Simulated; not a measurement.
# Se4CrNb2S, r2SCAN: a self-consistent calculation at fixed positions

Program: an electronic-structure code (development build), plane waves with its own PAW datasets. The cell is a crystal's, with a point defect. It was generated, and needn't be a real material.

## Input

Lengths are in Å, energies in eV and positions fractional. Keys for the starting density, mixing and convergence are left out.

```yaml
crystal:
  lattice:
    - [-0.020515, 3.666046, 0.048166]
    - [4.214579, -1.780415, 5.755878]
    - [3.188169, -0.093951, -5.75924]
  atoms:
    - { symbol: Se, position: [0.629133, 0.260848, 0.988959] }
    - { symbol: Se, position: [0.432721, 0.721817, 0.014838] }
    - { symbol: Cr, position: [0.995223, 0.960667, 0.991035] }
    - { symbol: Se, position: [0.940192, 0.809286, 0.549595] }
    - { symbol: Se, position: [0.125825, 0.194779, 0.432165] }
    - { symbol: Nb, position: [0.238547, 0.503765, 0.347294] }
    - { symbol: Nb, position: [0.799761, 0.530397, 0.684809] }
    - { symbol: S, position: [0.517854, 0.960393, 0.410538] }
kpoints:
  mp_grid: { grid: [5, 3, 3], shift: [0.0, 0.0, 0.0] }
magnetization:
  spin_polarized: false
scf:
  occupations: { method: fermi_dirac }
  lower_state_search: "off"
hamiltonian:
  pseudopotentials: { kind: paw }
  xc: r2scan
basis:
  ecutwfc: 500
```

## Result

- Free energy: -35327.2794 eV per cell, -4415.9099 eV per atom (its zero depends on the PAW datasets)
- Energy extrapolated to zero smearing: -35327.1739 eV per cell
- Valence electrons: 110
- k-points at the start of the run: 23
- Spin: not polarised

Electrons near each atom are the smooth valence density's integral over a sphere (radii in Å: Se 1.40, Cr 1.40, Nb 1.40, S 1.32). The spheres may overlap, only waves up to 11 Å⁻¹ are summed, and the values aren't ionic charges.

| Atom | Electrons |
|---|---|
| Se 1 | 14.98 |
| Se 2 | 15.24 |
| Cr 3 | 13.14 |
| Se 4 | 15.32 |
| Se 5 | 15.28 |
| Nb 6 | 11.29 |
| Nb 7 | 11.32 |
| S 8 | 5.44 |

Long-wave Fourier components of the smooth valence density, as its integral over the cell times exp(-iG·r), in electrons:

| h k l | d, Å | Re | Im |
|---|---|---|---|
| 0 1 0 | 6.478 | 1.85 | 6.29 |
| 0 0 1 | 5.965 | -0.22 | -2.59 |
| 0 1 -1 | 5.767 | 14.1 | 3.25 |
| 0 1 1 | 3.681 | -2.83 | -1.45 |
| 0 2 -1 | 3.542 | -4.30 | 1.27 |
| 1 0 0 | 3.529 | 10.4 | 0.03 |
| 1 -1 0 | 3.524 | 13.2 | -2.02 |
| 0 1 -2 | 3.288 | 3.14 | 0.28 |
| 1 0 -1 | 3.241 | -6.84 | 4.43 |
| 0 2 0 | 3.239 | -13.9 | 0.95 |
| 1 -1 1 | 3.163 | 4.48 | 1.54 |
| 0 0 2 | 2.982 | 41.0 | 6.03 |
| 1 -1 -1 | 2.919 | -31.4 | 2.42 |
| 0 2 -2 | 2.883 | -34.3 | 2.63 |

This state isn't known to be the ground state.
